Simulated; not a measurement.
# Lu6Sb2Mg, a composed functional: a self-consistent calculation at fixed positions

Program: an electronic-structure code (development build), plane waves with its own PAW datasets. The cell is a known structure type with other elements put in, at an estimated volume, with no exact symmetry. It was generated, and needn't be a real material.

## Input

Lengths are in Å, energies in eV and positions fractional. Keys for the starting density, mixing and convergence are left out.

```yaml
crystal:
  lattice:
    - [7.91018545, -0.02567872, 0.01187784]
    - [-3.97733049, 7.01110964, -0.06934597]
    - [0.0061187, -0.03771381, 4.09047793]
  atoms:
    - { symbol: Lu, position: [0.590972, 0.988897, 0.505957] }
    - { symbol: Lu, position: [0.384879, 0.38579, 0.488316] }
    - { symbol: Lu, position: [0.982026, 0.601409, 0.485512] }
    - { symbol: Sb, position: [0.336444, 0.657474, 0.999106] }
    - { symbol: Sb, position: [0.671412, 0.327835, 0.966219] }
    - { symbol: Lu, position: [0.23367, 0.988955, 0.987885] }
    - { symbol: Lu, position: [0.774403, 0.769405, 0.005204] }
    - { symbol: Lu, position: [0.995979, 0.245618, 0.988286] }
    - { symbol: Mg, position: [0.980712, 0.000143, 0.477657] }
kpoints:
  mp_grid: { grid: [3, 3, 5], shift: [0.0, 0.0, 0.5] }
magnetization:
  spin_polarized: false
scf:
  occupations: { method: gaussian, width: 0.015 }
  lower_state_search: "off"
hamiltonian:
  pseudopotentials: { kind: paw }
  xc: { exchange: { pbe: 0.27, rpbe: 0.73 }, correlation: lda }
basis:
  ecutwfc: 420
```

## Result

- Free energy: -103982.8204 eV per cell, -11553.6467 eV per atom (its zero depends on the PAW datasets)
- Energy extrapolated to zero smearing: -103982.8192 eV per cell
- Valence electrons: 190
- k-points at the start of the run: 23
- Spin: not polarised

Electrons near each atom are the smooth valence density's integral over a sphere (radii in Å: Lu 1.40, Sb 1.40, Mg 1.40). The spheres may overlap, only waves up to 11 Å⁻¹ are summed, and the values aren't ionic charges.

| Atom | Electrons |
|---|---|
| Lu 1 | 22.87 |
| Lu 2 | 22.84 |
| Lu 3 | 22.88 |
| Sb 4 | 13.36 |
| Sb 5 | 13.37 |
| Lu 6 | 22.97 |
| Lu 7 | 23.04 |
| Lu 8 | 23.00 |
| Mg 9 | 9.46 |

Long-wave Fourier components of the smooth valence density, as its integral over the cell times exp(-iG·r), in electrons:

| h k l | d, Å | Re | Im |
|---|---|---|---|
| 0 1 0 | 6.997 | 9.14 | 0.98 |
| 1 -1 0 | 6.905 | 7.56 | -0.43 |
| 1 0 0 | 6.867 | 11.1 | 1.70 |
| 0 0 1 | 4.090 | 14.0 | 1.06 |
| 1 -2 0 | 4.029 | -15.3 | 4.79 |
| 1 1 0 | 4.007 | -16.6 | 6.58 |
| 2 -1 0 | 3.955 | -7.42 | -10.3 |
| 0 1 -1 | 3.559 | 10.3 | -1.56 |
| 1 -1 1 | 3.537 | 12.3 | -2.74 |
| 1 0 -1 | 3.524 | 18.0 | 1.58 |
| 1 0 1 | 3.504 | 16.4 | -2.31 |
| 0 1 1 | 3.503 | 17.8 | 3.12 |
| 1 -1 -1 | 3.501 | 11.6 | 4.32 |
| 0 2 0 | 3.499 | 6.09 | 8.36 |

This state isn't known to be the ground state.
